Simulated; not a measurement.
# O6W2, r2SCAN with spin-orbit coupling: a self-consistent calculation at fixed positions

Program: an electronic-structure code (development build), plane waves with its own PAW datasets. The cell is strained, with displaced atoms. It was generated, and needn't be a real material.

## Input

Lengths are in Å, energies in eV and positions fractional. Keys for the starting density, mixing and convergence are left out.

```yaml
crystal:
  lattice:
    - [5.65998242, -0.04895197, -0.02626133]
    - [-0.04895197, 5.60197461, 0.00453795]
    - [-0.01769498, 0.00305769, 3.89049032]
  atoms:
    - { symbol: O, position: [0.24913999, 0.25103415, 0.47002094] }
    - { symbol: O, position: [0.75156111, 0.75757312, 0.53335511] }
    - { symbol: W, position: [0.24703413, 0.24373254, 0.93972543], spin: 1, spin_axis: [-0.00455, 0.00079, 0.99999] }
    - { symbol: W, position: [0.7527421, 0.75989897, 0.07952335], spin: 1, spin_axis: [-0.00455, 0.00079, 0.99999] }
    - { symbol: O, position: [0.01212964, 0.99207232, 0.9952214] }
    - { symbol: O, position: [0.49896649, 0.00336527, 0.98910463] }
    - { symbol: O, position: [0.50231819, 0.50252553, 0.99587805] }
    - { symbol: O, position: [0.99976185, 0.50875311, 0.99390485] }
kpoints:
  mp_grid: { grid: [3, 3, 5], shift: [0.5, 0.5, 0.5] }
magnetization:
  noncollinear: true
  spin_orbit: true
scf:
  occupations: { method: fermi_dirac }
hamiltonian:
  pseudopotentials: { kind: paw_fr }
  xc: r2scan
basis:
  ecutwfc: 500
```

## Result

- Free energy: -24158.4830 eV per cell, -3019.8104 eV per atom (its zero depends on the PAW datasets)
- Energy extrapolated to zero smearing: -24158.4826 eV per cell
- Valence electrons: 64
- k-points at the start of the run: 45
- Spin: spinor wavefunctions, with every site's spin moment under 0.01 μB

Electrons near each atom are the smooth valence density's integral over a sphere (radii in Å: O 0.95, W 1.40). The spheres may overlap, only waves up to 11 Å⁻¹ are summed, and the values aren't ionic charges.

| Atom | Electrons |
|---|---|
| O 1 | 5.78 |
| O 2 | 5.81 |
| W 3 | 12.81 |
| W 4 | 12.89 |
| O 5 | 5.75 |
| O 6 | 5.69 |
| O 7 | 5.66 |
| O 8 | 5.65 |

Long-wave Fourier components of the smooth valence density, as the integral over the cell of the density times exp(-iG·r), in electrons:

| h k l | d, Å | Re | Im |
|---|---|---|---|
| 1 0 0 | 5.659 | 0.44 | -0.40 |
| 0 1 0 | 5.601 | 1.28 | 0.53 |
| 1 -1 0 | 4.016 | 28.2 | -0.62 |
| 1 1 0 | 3.947 | -27.9 | 0.53 |
| 0 0 1 | 3.890 | 26.3 | -0.04 |
| 1 0 -1 | 3.220 | -4.47 | -0.53 |
| 0 1 1 | 3.197 | 5.07 | 0.21 |
| 0 1 -1 | 3.193 | -4.09 | 0.00 |
| 1 0 1 | 3.192 | 4.77 | -0.78 |
| 2 0 0 | 2.830 | -4.56 | -0.69 |
| 1 -1 -1 | 2.805 | 3.13 | -0.11 |
| 0 2 0 | 2.801 | -4.41 | 0.37 |
| 1 -1 1 | 2.784 | 3.48 | -1.83 |
| 1 1 -1 | 2.778 | -3.56 | -0.53 |

This state isn't known to be the ground state.
